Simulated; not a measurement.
# Au2Rh2, a composed functional: a self-consistent calculation at fixed positions

Program: an electronic-structure code (development build), plane waves with its own PAW datasets. The cell is a known structure type with other elements put in, at an estimated volume. It was generated, and needn't be a real material.

## Input

Lengths are in Å, energies in eV and positions fractional. Keys for the starting density, mixing and convergence are left out.

```yaml
crystal:
  lattice:
    - [2.16524059, 3.75030635, 0.0]
    - [-2.16524059, 3.75030635, 0.0]
    - [0.0, 0.0, 4.64133062]
  atoms:
    - { symbol: Au, position: [0.0, 0.0, 0.0] }
    - { symbol: Au, position: [0.0, 0.0, 0.5] }
    - { symbol: Rh, position: [0.3333, 0.3334, 0.25] }
    - { symbol: Rh, position: [0.6666, 0.6667, 0.75] }
kpoints:
  mp_grid: { grid: [5, 5, 4], shift: [0.0, 0.0, 0.0] }
magnetization:
  spin_polarized: false
scf:
  occupations: { method: cold, width: 0.1783 }
  lower_state_search: "off"
hamiltonian:
  pseudopotentials: { kind: paw }
  xc: { exchange: rpbe, correlation: none }
basis:
  ecutwfc: 420
```

## Result

- Free energy: -38748.2188 eV per cell, -9687.0547 eV per atom (its zero depends on the PAW datasets)
- Energy extrapolated to zero smearing: -38748.2166 eV per cell
- Valence electrons: 72
- k-points at the start of the run: 27
- Spin: not polarised

Electrons near each atom are the smooth valence density's integral over a sphere (radii in Å: Au 1.40, Rh 1.40). The spheres may overlap, only waves up to 11 Å⁻¹ are summed, and the values aren't ionic charges.

| Atom | Electrons |
|---|---|
| Au 1 | 18.34 |
| Au 2 | 18.34 |
| Rh 3 | 15.99 |
| Rh 4 | 15.99 |

Long-wave Fourier components of the smooth valence density, as its integral over the cell times exp(-iG·r), in electrons:

| h k l | d, Å | Re | Im |
|---|---|---|---|
| 0 1 0 | 3.750 | 15.0 | 0.00 |
| 1 0 0 | 3.750 | 15.0 | 0.00 |
| 1 1 0 | 3.750 | 15.0 | 0.00 |
| 0 1 1 | 2.917 | -18.0 | 0.01 |
| 0 1 -1 | 2.917 | 18.0 | -0.01 |
| 1 0 1 | 2.917 | -18.0 | -0.01 |
| 1 0 -1 | 2.917 | 18.0 | 0.01 |
| 1 1 1 | 2.917 | 18.0 | 0.00 |
| 1 1 -1 | 2.917 | -18.0 | 0.00 |
| 0 0 2 | 2.321 | 1.16 | 0.00 |
| 1 -1 0 | 2.165 | 31.0 | 0.01 |
| 1 2 0 | 2.165 | 31.0 | 0.00 |
| 2 1 0 | 2.165 | 31.0 | 0.00 |
| 0 1 2 | 1.973 | 20.3 | 0.00 |

This state isn't known to be the ground state.
